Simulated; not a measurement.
# KCu2S2Se6, a composed functional: a self-consistent calculation at fixed positions

Program: an electronic-structure code (development build), plane waves with its own PAW datasets. The cell is a crystal's, with a point defect. It was generated, and needn't be a real material.

## Input

Lengths are in Å, energies in eV and positions fractional. Keys for the starting density, mixing and convergence are left out.

```yaml
crystal:
  lattice:
    - [4.067348, -0.028217, 0.01901]
    - [2.083041, -7.12759, 0.019053]
    - [-0.049108, 0.014098, -10.446246]
  atoms:
    - { symbol: K, position: [0.738051, 0.510898, 0.752208] }
    - { symbol: Cu, position: [0.482218, 0.068716, 0.753325] }
    - { symbol: Cu, position: [0.548594, 0.934889, 0.253] }
    - { symbol: S, position: [0.000592, 0.00033, 0.991999] }
    - { symbol: S, position: [0.008023, 0.001176, 0.498726] }
    - { symbol: Se, position: [0.05812, 0.86818, 0.75961] }
    - { symbol: Se, position: [0.93275, 0.144178, 0.244372] }
    - { symbol: Se, position: [0.385657, 0.244482, 0.947286] }
    - { symbol: Se, position: [0.628301, 0.75842, 0.446039] }
    - { symbol: Se, position: [0.618409, 0.754369, 0.056479] }
    - { symbol: Se, position: [0.380195, 0.258635, 0.570775] }
kpoints:
  mp_grid: { grid: [5, 3, 2], shift: [0.5, 0.5, 0.0] }
magnetization:
  spin_polarized: false
scf:
  occupations: { method: fermi_dirac, width: 0.0266 }
  lower_state_search: "off"
hamiltonian:
  pseudopotentials: { kind: paw }
  xc: { exchange: r2scan, correlation: pbesol }
total_charge: 1
basis:
  ecutwfc: 500
```

## Result

- Free energy: -49541.1516 eV per cell, -4503.7411 eV per atom (its zero depends on the PAW datasets)
- Energy extrapolated to zero smearing: -49541.1344 eV per cell
- Valence electrons: 154
- k-points at the start of the run: 16
- Spin: not polarised

Electrons near each atom are the smooth valence density's integral over a sphere (radii in Å: K 1.40, Cu 1.40, S 1.32, Se 1.40). The spheres may overlap, only waves up to 11 Å⁻¹ are summed, and the values aren't ionic charges.

| Atom | Electrons |
|---|---|
| K 1 | 7.85 |
| Cu 2 | 18.54 |
| Cu 3 | 18.40 |
| S 4 | 4.88 |
| S 5 | 4.81 |
| Se 6 | 14.90 |
| Se 7 | 14.71 |
| Se 8 | 14.81 |
| Se 9 | 14.73 |
| Se 10 | 14.72 |
| Se 11 | 14.79 |

Long-wave Fourier components of the smooth valence density, as its integral over the cell times exp(-iG·r), in electrons:

| h k l | d, Å | Re | Im |
|---|---|---|---|
| 0 0 1 | 10.446 | 2.19 | 9.73 |
| 0 1 0 | 7.113 | 55.0 | -0.67 |
| 0 1 -1 | 5.886 | -10.9 | 6.32 |
| 0 1 1 | 5.872 | 14.2 | -7.60 |
| 0 0 2 | 5.223 | -19.2 | 0.14 |
| 0 1 -2 | 4.215 | -28.2 | -0.90 |
| 0 1 2 | 4.205 | -35.3 | 4.94 |
| 1 1 0 | 3.925 | -36.7 | -1.56 |
| 1 0 0 | 3.896 | -38.0 | 10.2 |
| 1 1 -1 | 3.686 | 25.2 | -1.27 |
| 1 1 1 | 3.662 | -23.3 | 0.62 |
| 1 0 -1 | 3.660 | -21.8 | 0.94 |
| 1 0 1 | 3.641 | 21.6 | -2.17 |
| 0 2 0 | 3.557 | -18.8 | 1.45 |

This state isn't known to be the ground state.
